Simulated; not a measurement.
# Cd2Na2Ni2, r2SCAN: a self-consistent calculation at fixed positions

Program: an electronic-structure code (development build), plane waves with its own PAW datasets. The cell is a known structure type with other elements put in, at an estimated volume. It was generated, and needn't be a real material.

## Input

Lengths are in Å, energies in eV and positions fractional. Keys for the starting density, mixing and convergence are left out.

```yaml
crystal:
  lattice:
    - [4.043318, 0.0, 0.0]
    - [0.0, 4.043318, 0.0]
    - [0.0, 0.0, 6.725715]
  atoms:
    - { symbol: Cd, position: [0.25, 0.25, 0.723] }
    - { symbol: Cd, position: [0.75, 0.75, 0.277] }
    - { symbol: Na, position: [0.25, 0.25, 0.151] }
    - { symbol: Na, position: [0.75, 0.75, 0.849] }
    - { symbol: Ni, position: [0.75, 0.25, 0.5] }
    - { symbol: Ni, position: [0.25, 0.75, 0.5] }
kpoints:
  mp_grid: { grid: [5, 5, 3], shift: [0.0, 0.0, 0.0] }
magnetization:
  spin_polarized: false
scf:
  occupations: { method: fermi_dirac }
  lower_state_search: "off"
hamiltonian:
  pseudopotentials: { kind: paw }
  xc: r2scan
basis:
  ecutwfc: 500
```

## Result

- Free energy: -31202.6705 eV per cell, -5200.4451 eV per atom (its zero depends on the PAW datasets)
- Energy extrapolated to zero smearing: -31202.6204 eV per cell
- Valence electrons: 94
- k-points at the start of the run: 12
- Spin: not polarised

Electrons near each atom are the smooth valence density's integral over a sphere (radii in Å: Cd 1.40, Na 1.40, Ni 1.38). The spheres may overlap, only waves up to 11 Å⁻¹ are summed, and the values aren't ionic charges.

| Atom | Electrons |
|---|---|
| Cd 1 | 19.00 |
| Cd 2 | 19.00 |
| Na 3 | 8.39 |
| Na 4 | 8.39 |
| Ni 5 | 17.57 |
| Ni 6 | 17.57 |

Long-wave Fourier components of the smooth valence density, as its integral over the cell times exp(-iG·r), in electrons:

| h k l | d, Å | Re | Im |
|---|---|---|---|
| 0 0 1 | 6.726 | -30.5 | 0.00 |
| 0 1 1 | 3.465 | 17.5 | 0.00 |
| 0 1 -1 | 3.465 | -17.5 | 0.00 |
| 1 0 1 | 3.465 | 17.5 | 0.00 |
| 1 0 -1 | 3.465 | -17.5 | 0.00 |
| 0 0 2 | 3.363 | -3.10 | 0.00 |
| 1 1 0 | 2.859 | -12.4 | 0.00 |
| 1 -1 0 | 2.859 | 12.4 | 0.00 |
| 1 1 1 | 2.631 | -28.6 | 0.00 |
| 1 1 -1 | 2.631 | -28.6 | 0.00 |
| 1 -1 1 | 2.631 | 28.6 | 0.00 |
| 1 -1 -1 | 2.631 | 28.6 | 0.00 |
| 0 1 2 | 2.586 | -19.7 | 0.00 |
| 0 1 -2 | 2.586 | 19.7 | 0.00 |

This state isn't known to be the ground state.
